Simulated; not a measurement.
# Tl4Al2F10, PBE: a self-consistent calculation at fixed positions

Program: an electronic-structure code (development build), plane waves with its own PAW datasets. The cell is strained, with displaced atoms. It was generated, and needn't be a real material.

## Input

Lengths are in Å, energies in eV and positions fractional. Keys for the starting density, mixing and convergence are left out.

```yaml
crystal:
  lattice:
    - [4.973674, 4.074034, -0.00292]
    - [4.954029, -4.05005, -0.006415]
    - [0.006922, -0.003164, -7.331989]
  atoms:
    - { symbol: Tl, position: [0.445096, 0.075845, 0.003197] }
    - { symbol: Tl, position: [0.518497, 0.908624, 0.483522] }
    - { symbol: Tl, position: [0.081481, 0.499449, 0.002525] }
    - { symbol: Tl, position: [0.913788, 0.515806, 0.489577] }
    - { symbol: Al, position: [0.016142, 0.987436, 0.734304] }
    - { symbol: Al, position: [0.003519, 0.944073, 0.257823] }
    - { symbol: F, position: [0.255277, 0.743325, 0.774875] }
    - { symbol: F, position: [0.775477, 0.227121, 0.258563] }
    - { symbol: F, position: [0.7917, 0.21669, 0.764974] }
    - { symbol: F, position: [0.24788, 0.760679, 0.251748] }
    - { symbol: F, position: [0.021986, 0.036142, 7.6e-05] }
    - { symbol: F, position: [0.965122, 0.956979, 0.508915] }
    - { symbol: F, position: [0.218497, 0.163771, 0.705421] }
    - { symbol: F, position: [0.825571, 0.82945, 0.204133] }
    - { symbol: F, position: [0.179456, 0.177329, 0.300291] }
    - { symbol: F, position: [0.810365, 0.805448, 0.787946] }
kpoints:
  mp_grid: { grid: [3, 3, 3], shift: [0.0, 0.5, 0.5] }
magnetization:
  spin_polarized: false
scf:
  occupations: { method: cold, width: 0.0177 }
  lower_state_search: "off"
hamiltonian:
  pseudopotentials: { kind: paw }
  xc: pbe
basis:
  ecutwfc: 420
```

## Result

- Free energy: -54947.4558 eV per cell, -3434.2160 eV per atom (its zero depends on the PAW datasets)
- Energy extrapolated to zero smearing: -54947.4558 eV per cell
- Valence electrons: 128
- k-points at the start of the run: 14
- Spin: not polarised

Electrons near each atom are the smooth valence density's integral over a sphere (radii in Å: Tl 1.40, Al 1.40, F 0.96). The spheres may overlap, only waves up to 11 Å⁻¹ are summed, and the values aren't ionic charges.

| Atom | Electrons |
|---|---|
| Tl 1 | 11.11 |
| Tl 2 | 11.11 |
| Tl 3 | 11.11 |
| Tl 4 | 11.11 |
| Al 5 | 3.75 |
| Al 6 | 4.86 |
| F 7 | 6.68 |
| F 8 | 6.66 |
| F 9 | 6.71 |
| F 10 | 6.74 |
| F 11 | 6.75 |
| F 12 | 6.84 |
| F 13 | 6.71 |
| F 14 | 6.85 |
| F 15 | 6.68 |
| F 16 | 6.69 |

Long-wave Fourier components of the smooth valence density, as its integral over the cell times exp(-iG·r), in electrons:

| h k l | d, Å | Re | Im |
|---|---|---|---|
| 0 0 1 | 7.332 | 0.69 | -1.87 |
| 1 0 0 | 6.302 | 27.0 | -2.48 |
| 0 1 0 | 6.272 | 28.0 | 3.42 |
| 1 1 0 | 4.964 | -13.2 | -1.89 |
| 1 0 1 | 4.780 | 1.44 | -11.3 |
| 1 0 -1 | 4.778 | 0.28 | -9.78 |
| 0 1 1 | 4.771 | -0.04 | -7.33 |
| 0 1 -1 | 4.762 | 0.13 | -6.43 |
| 1 1 1 | 4.114 | 0.92 | 13.3 |
| 1 1 -1 | 4.107 | 1.45 | 13.2 |
| 1 -1 0 | 4.062 | -13.0 | 0.41 |
| 0 0 2 | 3.666 | -0.88 | 5.06 |
| 1 -1 -1 | 3.554 | -1.70 | -2.50 |
| 1 -1 1 | 3.552 | -1.02 | 1.38 |

This state isn't known to be the ground state.
